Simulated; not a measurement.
# Si4Ho2, r2SCAN with spin-orbit coupling: a self-consistent calculation at fixed positions

Program: an electronic-structure code (development build), plane waves with its own PAW datasets. The cell is a known structure type with other elements put in, at an estimated volume. It was generated, and needn't be a real material.

## Input

Lengths are in Å, energies in eV and positions fractional. Keys for the starting density, mixing and convergence are left out.

```yaml
crystal:
  lattice:
    - [0.0, 3.922994, 0.0]
    - [3.922994, 0.0, 0.0]
    - [1.961497, 1.961497, -6.783903]
  atoms:
    - { symbol: Si, position: [0.417, 0.417, 0.166] }
    - { symbol: Si, position: [0.167, 0.667, 0.666] }
    - { symbol: Si, position: [0.333, 0.833, 0.334] }
    - { symbol: Si, position: [0.583, 0.583, 0.834] }
    - { symbol: Ho, position: [0.0, 0.0, 0.0], spin: 4, spin_axis: [0.26763, 0.26763, -0.92561] }
    - { symbol: Ho, position: [0.75, 0.25, 0.5], spin: 4, spin_axis: [0.26763, 0.26763, -0.92561] }
kpoints:
  mp_grid: { grid: [5, 5, 3], shift: [0.5, 0.5, 0.0] }
magnetization:
  noncollinear: true
  spin_orbit: true
scf:
  occupations: { method: fermi_dirac }
hamiltonian:
  pseudopotentials: { kind: paw_fr }
  xc: r2scan
basis:
  ecutwfc: 500
```

## Result

- Free energy: -25180.4046 eV per cell, -4196.7341 eV per atom (its zero depends on the PAW datasets)
- Energy extrapolated to zero smearing: -25180.3289 eV per cell
- Valence electrons: 58
- k-points at the start of the run: 24
- Spin: spinor wavefunctions
- Total spin moment of the cell: about (1.9, 1.9, -6.7) μB

Electrons near each atom are the smooth valence density's integral over a sphere (radii in Å: Si 1.40, Ho 1.40). The spheres may overlap, only waves up to 11 Å⁻¹ are summed, and the values aren't ionic charges. The spin moments are the program's own, under a smooth weight round each atom that overlaps its neighbours', so an atom can show some of a neighbour's spin and they needn't add up to the total.

| Atom | Electrons | Spin moment (x, y, z), μB |
|---|---|---|
| Si 1 | 3.88 | -0.01, -0.01, 0.04 |
| Si 2 | 3.88 | -0.01, -0.01, 0.04 |
| Si 3 | 3.88 | -0.01, -0.01, 0.04 |
| Si 4 | 3.88 | -0.01, -0.01, 0.04 |
| Ho 5 | 18.96 | 0.97, 0.97, -3.36 |
| Ho 6 | 18.96 | 0.97, 0.97, -3.36 |

Long-wave Fourier components of the smooth valence density, as its integral over the cell times exp(-iG·r), in electrons:

| h k l | d, Å | Re | Im |
|---|---|---|---|
| 0 1 0 | 3.769 | 12.3 | -12.3 |
| 0 1 1 | 3.769 | 12.3 | 12.3 |
| 1 0 0 | 3.769 | 12.3 | 12.3 |
| 1 0 1 | 3.769 | 12.3 | -12.3 |
| 0 0 2 | 3.392 | 26.2 | 0.00 |
| 0 1 2 | 2.963 | 13.3 | -13.3 |
| 0 1 -1 | 2.963 | 13.3 | 13.3 |
| 1 0 2 | 2.963 | 13.3 | 13.3 |
| 1 0 -1 | 2.963 | 13.3 | -13.3 |
| 1 1 0 | 2.568 | 25.1 | 0.00 |
| 1 1 2 | 2.568 | 25.0 | 0.00 |
| 1 -1 1 | 2.568 | 25.0 | 0.00 |
| 1 -1 -1 | 2.568 | 25.0 | 0.00 |
| 0 1 3 | 2.232 | 10.9 | 10.9 |

A later search on this cell and these settings reached a lower state, so the state above isn't the ground state. An open f shell has many self-consistent states, and a run often ends in a higher one.
